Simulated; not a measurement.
# Tl8Pt4, PBE: a self-consistent calculation at fixed positions

Program: an electronic-structure code (development build), plane waves with its own PAW datasets. The cell is a known structure type with other elements put in, then strained and with its atoms displaced. It was generated, and needn't be a real material.

## Input

Lengths are in Å, energies in eV and positions fractional. Keys for the starting density, mixing and convergence are left out.

```yaml
crystal:
  lattice:
    - [6.926535, -0.011154, 0.007101]
    - [-0.010951, 6.80815, 0.011401]
    - [-3.236079, 0.01556, 6.15485]
  atoms:
    - { symbol: Tl, position: [0.342483, 0.36331, 0.165453] }
    - { symbol: Tl, position: [0.628026, 0.857583, 0.326397] }
    - { symbol: Tl, position: [0.643825, 0.647429, 0.858836] }
    - { symbol: Tl, position: [0.384388, 0.162348, 0.672816] }
    - { symbol: Tl, position: [0.157634, 0.631155, 0.373289] }
    - { symbol: Tl, position: [0.854114, 0.113577, 0.150769] }
    - { symbol: Tl, position: [0.837504, 0.3773, 0.623455] }
    - { symbol: Tl, position: [0.166479, 0.887028, 0.879826] }
    - { symbol: Pt, position: [0.262726, 0.996443, 0.280914] }
    - { symbol: Pt, position: [0.733441, 0.494871, 0.220599] }
    - { symbol: Pt, position: [0.736442, 0.005356, 0.730936] }
    - { symbol: Pt, position: [0.270914, 0.512867, 0.782242] }
kpoints:
  mp_grid: { grid: [3, 3, 3], shift: [0.5, 0.0, 0.0] }
magnetization:
  spin_polarized: false
scf:
  occupations: { method: fermi_dirac }
  lower_state_search: "off"
hamiltonian:
  pseudopotentials: { kind: paw }
  xc: pbe
basis:
  ecutwfc: 420
```

## Result

- Free energy: -141643.7910 eV per cell, -11803.6493 eV per atom (its zero depends on the PAW datasets)
- Energy extrapolated to zero smearing: -141643.6886 eV per cell
- Valence electrons: 176
- k-points at the start of the run: 14
- Spin: not polarised

Electrons near each atom are the smooth valence density's integral over a sphere (radii in Å: Tl 1.40, Pt 1.40). The spheres may overlap, only waves up to 11 Å⁻¹ are summed, and the values aren't ionic charges.

| Atom | Electrons |
|---|---|
| Tl 1 | 11.40 |
| Tl 2 | 11.42 |
| Tl 3 | 11.50 |
| Tl 4 | 11.45 |
| Tl 5 | 11.37 |
| Tl 6 | 11.37 |
| Tl 7 | 11.33 |
| Tl 8 | 11.35 |
| Pt 9 | 17.15 |
| Pt 10 | 17.12 |
| Pt 11 | 17.09 |
| Pt 12 | 17.11 |

Long-wave Fourier components of the smooth valence density, as its integral over the cell times exp(-iG·r), in electrons:

| h k l | d, Å | Re | Im |
|---|---|---|---|
| 0 1 0 | 6.808 | 0.19 | 0.66 |
| 0 0 1 | 6.158 | 2.34 | -2.38 |
| 1 0 0 | 6.134 | -11.0 | -0.49 |
| 1 0 -1 | 5.939 | 0.23 | 2.36 |
| 0 1 1 | 4.575 | -1.74 | 1.63 |
| 1 -1 0 | 4.560 | -0.51 | 0.90 |
| 0 1 -1 | 4.559 | -4.12 | 3.13 |
| 1 1 0 | 4.554 | 2.45 | 0.41 |
| 1 -1 -1 | 4.485 | 43.3 | 2.79 |
| 1 1 -1 | 4.465 | 42.9 | -2.03 |
| 1 0 1 | 3.591 | -1.28 | -2.71 |
| 1 0 -2 | 3.474 | -9.07 | 0.09 |
| 2 0 -1 | 3.461 | -0.56 | -2.80 |
| 0 2 0 | 3.404 | 41.6 | -0.56 |

This state isn't known to be the ground state.
